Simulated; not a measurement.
# ZnBa, a composed functional: a self-consistent calculation at fixed positions

Program: an electronic-structure code (development build), plane waves with its own PAW datasets. The cell is a known structure type with other elements put in, at an estimated volume, with no exact symmetry. It was generated, and needn't be a real material.

## Input

Lengths are in Å, energies in eV and positions fractional. Keys for the starting density, mixing and convergence are left out.

```yaml
crystal:
  lattice:
    - [0.06808725, 3.01593846, 3.02390947]
    - [3.07946617, 0.04369454, 3.04830218]
    - [3.04502479, 3.00588979, 0.07813593]
  atoms:
    - { symbol: Zn, position: [0.44991, 0.50187, 0.456274] }
    - { symbol: Ba, position: [0.047785, 0.93358, 0.9855] }
kpoints:
  mp_grid: { grid: [5, 5, 5], shift: [0.5, 0.5, 0.5] }
magnetization:
  spin_polarized: false
scf:
  occupations: { method: fermi_dirac }
  lower_state_search: "off"
hamiltonian:
  pseudopotentials: { kind: paw }
  xc:
    exchange: { pbe: { weight: 1.0, kappa: 0.625, mu: 0.1619 } }
    correlation: pbesol
basis:
  ecutwfc: 420
```

## Result

- Free energy: -9195.4949 eV per cell, -4597.7475 eV per atom (its zero depends on the PAW datasets)
- Energy extrapolated to zero smearing: -9195.4602 eV per cell
- Valence electrons: 22
- k-points at the start of the run: 63
- Spin: not polarised

Electrons near each atom are the smooth valence density's integral over a sphere (radii in Å: Zn 1.40, Ba 1.40). The spheres may overlap, only waves up to 11 Å⁻¹ are summed, and the values aren't ionic charges.

| Atom | Electrons |
|---|---|
| Zn 1 | 11.38 |
| Ba 2 | 7.54 |

Long-wave Fourier components of the smooth valence density, as its integral over the cell times exp(-iG·r), in electrons:

| h k l | d, Å | Re | Im |
|---|---|---|---|
| 1 1 1 | 3.542 | -3.31 | -4.10 |
| 0 1 0 | 3.474 | -5.14 | 1.88 |
| 1 0 0 | 3.438 | -4.51 | -4.08 |
| 0 0 1 | 3.422 | -4.47 | -2.07 |
| 0 1 1 | 3.027 | 11.2 | 3.86 |
| 1 1 0 | 2.995 | 11.4 | 2.92 |
| 1 0 1 | 2.989 | 10.3 | 4.05 |
| 1 2 1 | 2.166 | 6.84 | 4.44 |
| 1 1 2 | 2.138 | 5.68 | 5.43 |
| 2 1 1 | 2.135 | 5.50 | 5.08 |
| 1 -1 0 | 2.115 | 7.24 | 1.29 |
| 0 1 -1 | 2.097 | 7.49 | -1.47 |
| 1 0 -1 | 2.094 | 7.71 | -0.20 |
| 1 2 2 | 1.847 | -3.51 | -4.04 |

This state isn't known to be the ground state.
